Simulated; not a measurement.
# RbGdS2, PBE: a self-consistent calculation at fixed positions

Program: an electronic-structure code (development build), plane waves with its own PAW datasets. The cell is strained, with displaced atoms. It was generated, and needn't be a real material.

## Input

Lengths are in Å, energies in eV and positions fractional. Keys for the starting density, mixing and convergence are left out.

```yaml
crystal:
  lattice:
    - [4.061359, 0.009288, -0.022756]
    - [-2.022636, 3.472876, 0.003151]
    - [-2.070345, 1.136854, 7.519058]
  atoms:
    - { symbol: Rb, position: [0.018712, 0.968786, 0.996991] }
    - { symbol: Gd, position: [0.523826, 0.5077, 0.507525] }
    - { symbol: S, position: [0.224743, 0.759422, 0.692804] }
    - { symbol: S, position: [0.803264, 0.214725, 0.308208] }
kpoints:
  mp_grid: { grid: [5, 5, 3], shift: [0.5, 0.5, 0.5] }
magnetization:
  spin_polarized: false
scf:
  occupations: { method: fermi_dirac }
  lower_state_search: "off"
hamiltonian:
  pseudopotentials: { kind: paw }
  xc: pbe
basis:
  ecutwfc: 420
```

## Result

- Free energy: -14403.5526 eV per cell, -3600.8881 eV per atom (its zero depends on the PAW datasets)
- Energy extrapolated to zero smearing: -14403.1477 eV per cell
- Valence electrons: 39
- k-points at the start of the run: 38
- Spin: not polarised

Electrons near each atom are the smooth valence density's integral over a sphere (radii in Å: Rb 1.40, Gd 1.40, S 1.32). The spheres may overlap, only waves up to 11 Å⁻¹ are summed, and the values aren't ionic charges.

| Atom | Electrons |
|---|---|
| Rb 1 | 7.49 |
| Gd 2 | 15.87 |
| S 3 | 5.41 |
| S 4 | 5.37 |

Long-wave Fourier components of the smooth valence density, as its integral over the cell times exp(-iG·r), in electrons:

| h k l | d, Å | Re | Im |
|---|---|---|---|
| 0 0 1 | 7.510 | -12.3 | 0.90 |
| 0 0 2 | 3.755 | 12.0 | -0.94 |
| 1 0 0 | 3.466 | -5.01 | 1.02 |
| 1 -1 -1 | 3.462 | -7.18 | -0.95 |
| 0 1 0 | 3.439 | -5.88 | 1.61 |
| 1 0 -1 | 3.366 | 9.79 | -1.29 |
| 1 -1 0 | 3.336 | 10.1 | -1.62 |
| 0 1 1 | 3.318 | 9.79 | -0.57 |
| 1 -1 -2 | 2.983 | 19.4 | -2.32 |
| 1 0 1 | 2.965 | 18.6 | -2.83 |
| 0 1 -1 | 2.965 | 19.1 | 1.11 |
| 1 0 -2 | 2.787 | -3.97 | -0.21 |
| 1 -1 1 | 2.754 | -3.05 | -0.18 |
| 0 1 2 | 2.747 | -3.55 | 2.44 |

This state isn't known to be the ground state.
